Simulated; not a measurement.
# O8Mg2Na4Si2, r2SCAN: a self-consistent calculation at fixed positions

Program: an electronic-structure code (development build), plane waves with its own PAW datasets. The cell matches entry 2106243 of the Crystallography Open Database, at 0.969 times its volume per atom.

## Input

Lengths are in Å, energies in eV and positions fractional. Keys for the starting density, mixing and convergence are left out.

```yaml
crystal:
  lattice:
    - [6.94248449, 0.0, 0.0]
    - [0.0, 5.42731075, 0.0]
    - [0.00272157, 0.0, 5.20562629]
  atoms:
    - { symbol: O, position: [0.71678, 0.60026, 0.43548] }
    - { symbol: O, position: [0.21678, 0.39974, 0.93548] }
    - { symbol: O, position: [0.27791, 0.71452, 0.31204] }
    - { symbol: O, position: [0.77791, 0.28548, 0.81204] }
    - { symbol: Mg, position: [0.0, 0.18612, 0.0] }
    - { symbol: Mg, position: [0.5, 0.81388, 0.5] }
    - { symbol: O, position: [0.93827, 0.21182, 0.36245] }
    - { symbol: O, position: [0.43827, 0.78818, 0.86245] }
    - { symbol: O, position: [0.55832, 0.15553, 0.42645] }
    - { symbol: O, position: [0.05832, 0.84447, 0.92645] }
    - { symbol: Na, position: [0.49469, 0.18565, 0.98922] }
    - { symbol: Na, position: [0.99469, 0.81435, 0.48922] }
    - { symbol: Na, position: [0.7499, 0.6718, 0.98468] }
    - { symbol: Na, position: [0.2499, 0.3282, 0.48468] }
    - { symbol: Si, position: [0.24768, 0.68748, 0.00561] }
    - { symbol: Si, position: [0.74768, 0.31252, 0.50561] }
kpoints:
  mp_grid: { grid: [3, 4, 4], shift: [0.5, 0.5, 0.5] }
magnetization:
  spin_polarized: false
scf:
  occupations: { method: fermi_dirac, width: 0.0407 }
hamiltonian:
  pseudopotentials: { kind: paw }
  xc: r2scan
basis:
  ecutwfc: 500
```

## Result

- Free energy: -15655.8629 eV per cell, -978.4914 eV per atom (its zero depends on the PAW datasets)
- Energy extrapolated to zero smearing: -15655.8629 eV per cell
- Valence electrons: 112
- k-points at the start of the run: 12
- Spin: not polarised

Electrons near each atom are the smooth valence density's integral over a sphere (radii in Å: O 0.95, Mg 1.40, Na 1.40, Si 1.40). The spheres may overlap, only waves up to 11 Å⁻¹ are summed, and the values aren't ionic charges.

| Atom | Electrons |
|---|---|
| O 1 | 5.90 |
| O 2 | 5.90 |
| O 3 | 5.92 |
| O 4 | 5.92 |
| Mg 5 | 10.08 |
| Mg 6 | 10.08 |
| O 7 | 5.91 |
| O 8 | 5.91 |
| O 9 | 5.90 |
| O 10 | 5.90 |
| Na 11 | 8.50 |
| Na 12 | 8.50 |
| Na 13 | 8.41 |
| Na 14 | 8.41 |
| Si 15 | 7.55 |
| Si 16 | 7.55 |

Long-wave Fourier components of the smooth valence density, as its integral over the cell times exp(-iG·r), in electrons:

| h k l | d, Å | Re | Im |
|---|---|---|---|
| 0 1 0 | 5.427 | 0.93 | 0.00 |
| 1 1 0 | 4.276 | 1.14 | -5.53 |
| 1 -1 0 | 4.276 | -1.14 | 5.53 |
| 1 0 1 | 4.166 | 4.07 | -2.48 |
| 1 0 -1 | 4.164 | 8.83 | 0.53 |
| 0 1 1 | 3.757 | 0.06 | -7.31 |
| 0 1 -1 | 3.757 | -0.06 | -7.31 |
| 2 0 0 | 3.471 | 8.57 | 0.57 |
| 1 1 1 | 3.305 | 3.00 | -2.62 |
| 1 -1 1 | 3.305 | 3.00 | -2.62 |
| 1 1 -1 | 3.304 | 0.65 | -1.12 |
| 1 -1 -1 | 3.304 | 0.65 | -1.12 |
| 2 1 0 | 2.924 | 31.6 | 0.78 |
| 2 -1 0 | 2.924 | 31.6 | 0.78 |

This state isn't known to be the ground state.
